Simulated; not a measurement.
# CaN6Pt, r2SCAN: a self-consistent calculation at fixed positions

Program: an electronic-structure code (development build), plane waves with its own PAW datasets. The cell is a known structure type with other elements put in, at an estimated volume. It was generated, and needn't be a real material.

## Input

Lengths are in Å, energies in eV and positions fractional. Keys for the starting density, mixing and convergence are left out.

```yaml
crystal:
  lattice:
    - [2.493964, 4.319671, 0.0]
    - [-2.493964, 4.319671, 0.0]
    - [-2.493964, 1.439887, 4.673977]
  atoms:
    - { symbol: Ca, position: [0.5, 0.0, 0.5] }
    - { symbol: "N", position: [0.249, 0.846, 0.79] }
    - { symbol: "N", position: [0.905, 0.459, 0.79] }
    - { symbol: "N", position: [0.636, 0.115, 0.79] }
    - { symbol: "N", position: [0.751, 0.154, 0.21] }
    - { symbol: "N", position: [0.095, 0.541, 0.21] }
    - { symbol: "N", position: [0.364, 0.885, 0.21] }
    - { symbol: Pt, position: [0.0, 0.0, 0.0] }
kpoints:
  mp_grid: { grid: [4, 5, 4], shift: [0.5, 0.0, 0.5] }
magnetization:
  spin_polarized: false
scf:
  occupations: { method: fermi_dirac }
  lower_state_search: "off"
hamiltonian:
  pseudopotentials: { kind: paw }
  xc: r2scan
basis:
  ecutwfc: 500
```

## Result

- Free energy: -16644.4841 eV per cell, -2080.5605 eV per atom (its zero depends on the PAW datasets)
- Energy extrapolated to zero smearing: -16644.3755 eV per cell
- Valence electrons: 58
- k-points at the start of the run: 40
- Spin: not polarised

Electrons near each atom are the smooth valence density's integral over a sphere (radii in Å: Ca 1.40, N 1.02, Pt 1.40). The spheres may overlap, only waves up to 11 Å⁻¹ are summed, and the values aren't ionic charges.

| Atom | Electrons |
|---|---|
| Ca 1 | 9.36 |
| N 2 | 4.70 |
| N 3 | 4.70 |
| N 4 | 4.70 |
| N 5 | 4.70 |
| N 6 | 4.70 |
| N 7 | 4.70 |
| Pt 8 | 19.31 |

Long-wave Fourier components of the smooth valence density, as its integral over the cell times exp(-iG·r), in electrons:

| h k l | d, Å | Re | Im |
|---|---|---|---|
| 0 0 1 | 4.674 | 12.7 | 0.00 |
| 0 1 1 | 4.128 | 7.42 | 0.00 |
| 1 1 0 | 4.128 | 7.42 | 0.00 |
| 1 0 0 | 4.128 | 7.42 | 0.00 |
| 1 1 1 | 3.678 | 21.6 | 0.00 |
| 1 0 -1 | 3.678 | 21.6 | 0.00 |
| 0 1 0 | 3.678 | 21.6 | 0.00 |
| 0 1 2 | 2.722 | 13.3 | 0.00 |
| 1 1 -1 | 2.722 | 13.3 | 0.00 |
| 1 0 1 | 2.722 | 13.3 | 0.00 |
| 1 2 1 | 2.494 | 5.68 | 0.00 |
| 2 1 0 | 2.494 | 5.68 | 0.00 |
| 1 -1 -1 | 2.494 | 5.68 | 0.00 |
| 1 1 2 | 2.352 | 3.69 | 0.00 |

This state isn't known to be the ground state.
